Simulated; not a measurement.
# AuMn, r2SCANh: a self-consistent calculation at fixed positions

Program: an electronic-structure code (development build), plane waves with its own PAW datasets. The cell is a crystal's, with a point defect. It was generated, and needn't be a real material.

## Input

Lengths are in Å, energies in eV and positions fractional. Keys for the starting density, mixing and convergence are left out.

```yaml
crystal:
  lattice:
    - [2.887474, 0.004438, 0.002789]
    - [0.004438, 2.899674, 0.003271]
    - [0.002789, 0.003271, 2.899029]
  atoms:
    - { symbol: Au, position: [0.520021, 0.491979, 0.501543] }
    - { symbol: Mn, position: [0.018235, 0.011609, 9.9e-05], spin: 4.5 }
kpoints:
  mp_grid: { grid: [6, 6, 6], shift: [0, 0, 0] }
magnetization:
  spin_polarized: true
scf:
  occupations: { method: gaussian, width: 0.0414 }
hamiltonian:
  pseudopotentials: { kind: paw }
  xc: r2scanh
basis:
  ecutwfc: 500
```

## Result

- Free energy: -17064.4938 eV per cell, -8532.2469 eV per atom (its zero depends on the PAW datasets)
- Energy extrapolated to zero smearing: -17064.4937 eV per cell
- Valence electrons: 34
- k-points at the start of the run: 112
- Spin: collinear
- Total spin moment of the cell: about 3.9 μB

Electrons near each atom are the smooth valence density's integral over a sphere (radii in Å: Au 1.40, Mn 1.40). The spheres may overlap, only waves up to 11 Å⁻¹ are summed, and the values aren't ionic charges. The spin moments are the program's own, from other spheres that don't overlap.

| Atom | Electrons | Spin moment, μB |
|---|---|---|
| Au 1 | 18.59 | 0.12 |
| Mn 2 | 15.12 | 3.66 |

Long-wave Fourier components of the smooth valence density, as its integral over the cell times exp(-iG·r), in electrons:

| h k l | d, Å | Re | Im |
|---|---|---|---|
| 0 1 0 | 2.900 | -1.18 | -1.33 |
| 0 0 1 | 2.899 | -1.17 | 0.10 |
| 1 0 0 | 2.888 | -1.15 | 0.26 |
| 0 1 1 | 2.053 | 15.0 | -0.27 |
| 1 1 0 | 2.049 | 14.9 | -1.99 |
| 0 1 -1 | 2.048 | 15.0 | -0.12 |
| 1 0 1 | 2.048 | 14.9 | -1.87 |
| 1 0 -1 | 2.044 | 14.9 | -1.72 |
| 1 -1 0 | 2.043 | 14.9 | -1.60 |
| 1 1 1 | 1.676 | 1.16 | -0.73 |
| 1 1 -1 | 1.671 | 1.16 | -0.82 |
| 1 -1 -1 | 1.670 | 1.32 | 0.56 |
| 1 -1 1 | 1.670 | 1.34 | 0.64 |
| 0 2 0 | 1.450 | 8.28 | -0.38 |

This state isn't known to be the ground state.
